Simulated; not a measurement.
# Pt2Bi2, PBE: a self-consistent calculation at fixed positions

Program: an electronic-structure code (development build), plane waves with its own PAW datasets. The cell matches entry 9008911 of the Crystallography Open Database, at 0.999 times its volume per atom.

## Input

Lengths are in Å, energies in eV and positions fractional. Keys for the starting density, mixing and convergence are left out.

```yaml
crystal:
  lattice:
    - [4.314108, 0.0, 0.0]
    - [-2.157054, 3.736128, 0.0]
    - [0.0, 0.0, 5.488865]
  atoms:
    - { symbol: Pt, position: [0.0, 0.0, 0.0] }
    - { symbol: Pt, position: [0.0, 0.0, 0.5] }
    - { symbol: Bi, position: [0.33333, 0.66667, 0.25] }
    - { symbol: Bi, position: [0.66666, 0.33333, 0.75] }
kpoints:
  mp_grid: { grid: [5, 5, 4], shift: [0.0, 0.0, 0.0] }
magnetization:
  spin_polarized: false
scf:
  occupations: { method: cold, width: 0.1667 }
  lower_state_search: "off"
hamiltonian:
  pseudopotentials: { kind: paw }
  xc: pbe
basis:
  ecutwfc: 420
```

## Result

- Free energy: -49840.0804 eV per cell, -12460.0201 eV per atom (its zero depends on the PAW datasets)
- Energy extrapolated to zero smearing: -49840.0807 eV per cell
- Valence electrons: 66
- k-points at the start of the run: 15
- Spin: not polarised

Electrons near each atom are the smooth valence density's integral over a sphere (radii in Å: Pt 1.40, Bi 1.40). The spheres may overlap, only waves up to 11 Å⁻¹ are summed, and the values aren't ionic charges.

| Atom | Electrons |
|---|---|
| Pt 1 | 17.11 |
| Pt 2 | 17.11 |
| Bi 3 | 12.89 |
| Bi 4 | 12.89 |

Long-wave Fourier components of the smooth valence density, as its integral over the cell times exp(-iG·r), in electrons:

| h k l | d, Å | Re | Im |
|---|---|---|---|
| 0 1 0 | 3.736 | 16.2 | 0.00 |
| 1 0 0 | 3.736 | 16.2 | 0.00 |
| 1 -1 0 | 3.736 | 16.2 | 0.00 |
| 0 1 1 | 3.088 | 14.0 | 0.00 |
| 0 1 -1 | 3.088 | -14.0 | 0.00 |
| 1 0 1 | 3.088 | -14.0 | 0.00 |
| 1 0 -1 | 3.088 | 14.0 | 0.00 |
| 1 -1 1 | 3.088 | 14.0 | 0.00 |
| 1 -1 -1 | 3.088 | -14.0 | 0.00 |
| 0 0 2 | 2.744 | 5.74 | 0.00 |
| 0 1 2 | 2.212 | 20.3 | 0.00 |
| 0 1 -2 | 2.212 | 20.3 | 0.00 |
| 1 0 2 | 2.212 | 20.3 | 0.00 |
| 1 0 -2 | 2.212 | 20.3 | 0.00 |

This state isn't known to be the ground state.
